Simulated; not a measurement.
# LaSi2Ni2, a composed functional: a self-consistent calculation at fixed positions

Program: an electronic-structure code (development build), plane waves with its own PAW datasets. The cell is a known structure type with other elements put in, then strained and with its atoms displaced. It was generated, and needn't be a real material.

## Input

Lengths are in Å, energies in eV and positions fractional. Keys for the starting density, mixing and convergence are left out.

```yaml
crystal:
  lattice:
    - [0.003295, 4.131294, 0.009874]
    - [4.117689, 0.003295, -0.005101]
    - [2.066891, 2.054909, -5.168279]
  atoms:
    - { symbol: La, position: [0.984161, 0.992786, 0.016478] }
    - { symbol: Si, position: [0.381445, 0.366344, 0.251326] }
    - { symbol: Si, position: [0.612442, 0.621074, 0.768937] }
    - { symbol: Ni, position: [0.753057, 0.2519, 0.499738] }
    - { symbol: Ni, position: [0.257938, 0.760177, 0.49497] }
kpoints:
  mp_grid: { grid: [3, 3, 2], shift: [0, 0, 0] }
magnetization:
  spin_polarized: false
scf:
  occupations: { method: fermi_dirac, width: 0.0244 }
hamiltonian:
  pseudopotentials: { kind: paw }
  xc:
    exchange: pbe
    correlation: pbe
    exx: { coeff: 0.133, omega: 0.211 }
basis:
  ecutwfc: 420
```

## Result

The hybrid ran on the mesh above. Its free energy and density were then corrected to a 5×5×4 mesh, by adding the change that a PBE run showed between the two meshes.

- Free energy: -19205.1685 eV per cell, -3841.0337 eV per atom (its zero depends on the PAW datasets)
- Valence electrons: 55
- k-points at the start of the run: 10
- Spin: not polarised

Electrons near each atom are the smooth valence density's integral over a sphere (radii in Å: La 1.40, Si 1.40, Ni 1.38). The spheres may overlap, only waves up to 11 Å⁻¹ are summed, and the values aren't ionic charges.

| Atom | Electrons |
|---|---|
| La 1 | 8.22 |
| Si 2 | 3.50 |
| Si 3 | 3.42 |
| Ni 4 | 17.67 |
| Ni 5 | 17.68 |

Long-wave Fourier components of the smooth valence density, as its integral over the cell times exp(-iG·r), in electrons:

| h k l | d, Å | Re | Im |
|---|---|---|---|
| 0 0 1 | 5.171 | -24.8 | -1.35 |
| 1 0 0 | 3.843 | 2.41 | 0.53 |
| 1 0 1 | 3.830 | 3.08 | 0.10 |
| 0 1 1 | 3.829 | 2.53 | -0.26 |
| 0 1 0 | 3.822 | 3.88 | 0.12 |
| 1 1 1 | 2.919 | -21.2 | 1.66 |
| 1 -1 0 | 2.914 | -21.3 | 0.06 |
| 1 0 -1 | 2.653 | 4.68 | 0.66 |
| 0 1 2 | 2.646 | 3.79 | -0.56 |
| 1 0 2 | 2.640 | 4.34 | -0.42 |
| 0 1 -1 | 2.640 | 2.91 | 0.62 |
| 0 0 2 | 2.585 | 26.8 | 0.41 |
| 1 -1 -1 | 2.544 | 27.9 | 0.12 |
| 1 1 0 | 2.543 | 27.7 | -1.41 |

This state isn't known to be the ground state.
